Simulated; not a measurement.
# Os2As4, PBE0: a self-consistent calculation at fixed positions

Program: an electronic-structure code (development build), plane waves with its own PAW datasets. The cell is strained, with displaced atoms. It was generated, and needn't be a real material.

## Input

Lengths are in Å, energies in eV and positions fractional. Keys for the starting density, mixing and convergence are left out.

```yaml
crystal:
  lattice:
    - [5.348483, -0.046701, 0.123755]
    - [-0.053342, 6.163707, 0.043477]
    - [0.068543, 0.021082, 2.974465]
  atoms:
    - { symbol: Os, position: [0.996591, 0.991706, 0.020395], spin: 2.0 }
    - { symbol: Os, position: [0.509843, 0.512461, 0.530986], spin: 2.0 }
    - { symbol: As, position: [0.15383, 0.354511, 0.031666] }
    - { symbol: As, position: [0.792106, 0.634959, 0.025719] }
    - { symbol: As, position: [0.667377, 0.163436, 0.508362] }
    - { symbol: As, position: [0.33585, 0.862225, 0.530271] }
kpoints:
  mp_grid: { grid: [2, 2, 4], shift: [0, 0, 0] }
magnetization:
  spin_polarized: true
scf:
  occupations: { method: methfessel_paxton, width: 0.1495 }
hamiltonian:
  pseudopotentials: { kind: paw }
  xc: pbe0
basis:
  ecutwfc: 420
```

## Result

The hybrid ran on the mesh above. Its free energy and density were then corrected to a 4×3×6 mesh, by adding the change that a PBE run showed between the two meshes.

- Free energy: -42196.2091 eV per cell, -7032.7015 eV per atom (its zero depends on the PAW datasets)
- Valence electrons: 92
- k-points at the start of the run: 12
- Spin: collinear, with every site's spin moment under 0.01 μB

Electrons near each atom are the smooth valence density's integral over a sphere (radii in Å: Os 1.40, As 1.40). The spheres may overlap, only waves up to 11 Å⁻¹ are summed, and the values aren't ionic charges.

| Atom | Electrons |
|---|---|
| Os 1 | 15.17 |
| Os 2 | 15.59 |
| As 3 | 14.29 |
| As 4 | 14.85 |
| As 5 | 14.40 |
| As 6 | 14.43 |

Long-wave Fourier components of the smooth valence density, as the integral over the cell of the density times exp(-iG·r), in electrons:

| h k l | d, Å | Re | Im |
|---|---|---|---|
| 0 1 0 | 6.162 | -1.39 | 0.02 |
| 1 0 0 | 5.344 | -2.28 | 3.09 |
| 1 -1 0 | 4.073 | 9.96 | -0.49 |
| 1 1 0 | 4.002 | 10.1 | -6.22 |
| 0 2 0 | 3.081 | 8.28 | 0.20 |
| 0 0 1 | 2.972 | -0.04 | -0.56 |
| 0 1 1 | 2.692 | -7.74 | 1.34 |
| 1 -2 0 | 2.690 | -29.9 | -5.09 |
| 2 0 0 | 2.672 | -4.49 | -4.52 |
| 0 1 -1 | 2.662 | -5.15 | -0.51 |
| 1 0 1 | 2.650 | 33.4 | -4.36 |
| 1 2 0 | 2.649 | 32.0 | 3.14 |
| 1 0 -1 | 2.547 | 30.3 | 5.65 |
| 2 -1 0 | 2.467 | 23.8 | 6.02 |

This state isn't known to be the ground state.
